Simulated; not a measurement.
# Zn4Pd4, r2SCAN: a self-consistent calculation at fixed positions

Program: an electronic-structure code (development build), plane waves with its own PAW datasets. The cell is strained, with displaced atoms. It was generated, and needn't be a real material.

## Input

Lengths are in Å, energies in eV and positions fractional. Keys for the starting density, mixing and convergence are left out.

```yaml
crystal:
  lattice:
    - [4.151323, -0.013478, 0.006342]
    - [-0.013478, 4.156989, 0.009837]
    - [0.010352, 0.016056, 6.784362]
  atoms:
    - { symbol: Zn, position: [0.060402, 0.501673, 0.295553] }
    - { symbol: Zn, position: [0.025707, 0.564248, 0.758002] }
    - { symbol: Zn, position: [0.506496, 0.000495, 0.235984] }
    - { symbol: Zn, position: [0.507451, 0.928274, 0.704868] }
    - { symbol: Pd, position: [0.074447, 0.044137, 0.945913] }
    - { symbol: Pd, position: [0.990025, 0.008553, 0.472659] }
    - { symbol: Pd, position: [0.472784, 0.524027, 0.983507] }
    - { symbol: Pd, position: [0.515444, 0.436739, 0.527192] }
kpoints:
  mp_grid: { grid: [4, 4, 3], shift: [0.5, 0.0, 0.0] }
magnetization:
  spin_polarized: false
scf:
  occupations: { method: fermi_dirac, width: 0.0715 }
  lower_state_search: "off"
hamiltonian:
  pseudopotentials: { kind: paw }
  xc: r2scan
basis:
  ecutwfc: 500
```

## Result

- Free energy: -41248.4418 eV per cell, -5156.0552 eV per atom (its zero depends on the PAW datasets)
- Energy extrapolated to zero smearing: -41248.4263 eV per cell
- Valence electrons: 120
- k-points at the start of the run: 24
- Spin: not polarised

Electrons near each atom are the smooth valence density's integral over a sphere (radii in Å: Zn 1.40, Pd 1.40). The spheres may overlap, only waves up to 11 Å⁻¹ are summed, and the values aren't ionic charges.

| Atom | Electrons |
|---|---|
| Zn 1 | 11.47 |
| Zn 2 | 11.70 |
| Zn 3 | 11.29 |
| Zn 4 | 11.74 |
| Pd 5 | 17.44 |
| Pd 6 | 17.56 |
| Pd 7 | 17.43 |
| Pd 8 | 17.53 |

Long-wave Fourier components of the smooth valence density, as its integral over the cell times exp(-iG·r), in electrons:

| h k l | d, Å | Re | Im |
|---|---|---|---|
| 0 0 1 | 6.784 | -5.20 | 7.21 |
| 0 1 0 | 4.157 | 0.54 | 0.16 |
| 1 0 0 | 4.151 | -2.09 | -10.9 |
| 0 1 1 | 3.552 | -6.97 | 1.06 |
| 1 0 1 | 3.546 | -1.73 | -9.81 |
| 0 1 -1 | 3.537 | 4.32 | 5.61 |
| 1 0 -1 | 3.536 | -2.35 | -8.38 |
| 0 0 2 | 3.392 | 13.5 | 10.1 |
| 1 -1 0 | 2.947 | 12.2 | 2.67 |
| 1 1 0 | 2.928 | 11.5 | 0.70 |
| 1 -1 -1 | 2.704 | 0.47 | -1.65 |
| 1 -1 1 | 2.702 | 5.91 | 8.20 |
| 1 1 1 | 2.694 | 4.41 | -4.68 |
| 1 1 -1 | 2.683 | -3.32 | -14.3 |

This state isn't known to be the ground state.
